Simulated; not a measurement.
# Sb3Lu, a composed functional: a self-consistent calculation at fixed positions

Program: an electronic-structure code (development build), plane waves with its own PAW datasets. The cell is a known structure type with other elements put in, at an estimated volume, with no exact symmetry. It was generated, and needn't be a real material.

## Input

Lengths are in Å, energies in eV and positions fractional. Keys for the starting density, mixing and convergence are left out.

```yaml
crystal:
  lattice:
    - [4.44679955, -0.02582141, -0.01223428]
    - [-0.02582141, 4.5064323, 0.02753166]
    - [-0.01223428, 0.02753166, 4.46868859]
  atoms:
    - { symbol: Sb, position: [0.056719, 0.533289, 0.452129] }
    - { symbol: Sb, position: [0.409027, 0.005575, 0.497742] }
    - { symbol: Sb, position: [0.457554, 0.438002, 0.998007] }
    - { symbol: Lu, position: [0.013932, 0.979066, 0.982492] }
kpoints:
  mp_grid: { grid: [4, 4, 4], shift: [0.0, 0.0, 0.0] }
magnetization:
  spin_polarized: false
scf:
  occupations: { method: tetrahedron }
  lower_state_search: "off"
hamiltonian:
  pseudopotentials: { kind: paw }
  xc: { exchange: { slater: 0.51, rpw86: 0.49 }, correlation: lyp }
basis:
  ecutwfc: 420
```

## Result

- Free energy: -33788.6093 eV per cell, -8447.1523 eV per atom (its zero depends on the PAW datasets)
- Valence electrons: 70
- k-points at the start of the run: 36
- Spin: not polarised

Electrons near each atom are the smooth valence density's integral over a sphere (radii in Å: Sb 1.40, Lu 1.40). The spheres may overlap, only waves up to 11 Å⁻¹ are summed, and the values aren't ionic charges.

| Atom | Electrons |
|---|---|
| Sb 1 | 13.42 |
| Sb 2 | 13.44 |
| Sb 3 | 13.35 |
| Lu 4 | 23.13 |

Long-wave Fourier components of the smooth valence density, as its integral over the cell times exp(-iG·r), in electrons:

| h k l | d, Å | Re | Im |
|---|---|---|---|
| 0 1 0 | 4.506 | 10.1 | 0.33 |
| 0 0 1 | 4.468 | 9.51 | -1.16 |
| 1 0 0 | 4.447 | 10.5 | -15.1 |
| 0 1 1 | 3.192 | 8.59 | 1.62 |
| 1 -1 0 | 3.183 | 9.69 | -9.05 |
| 1 0 -1 | 3.160 | 8.83 | 4.69 |
| 0 1 -1 | 3.154 | 7.81 | -7.11 |
| 1 1 0 | 3.147 | 9.12 | 6.55 |
| 1 0 1 | 3.143 | 7.21 | 3.37 |
| 1 -1 -1 | 2.608 | 36.2 | -5.20 |
| 1 1 1 | 2.579 | 35.6 | 9.19 |
| 1 -1 1 | 2.578 | 37.2 | 3.10 |
| 1 1 -1 | 2.567 | 33.3 | 1.56 |
| 0 2 0 | 2.253 | 31.2 | 5.12 |

This state isn't known to be the ground state.
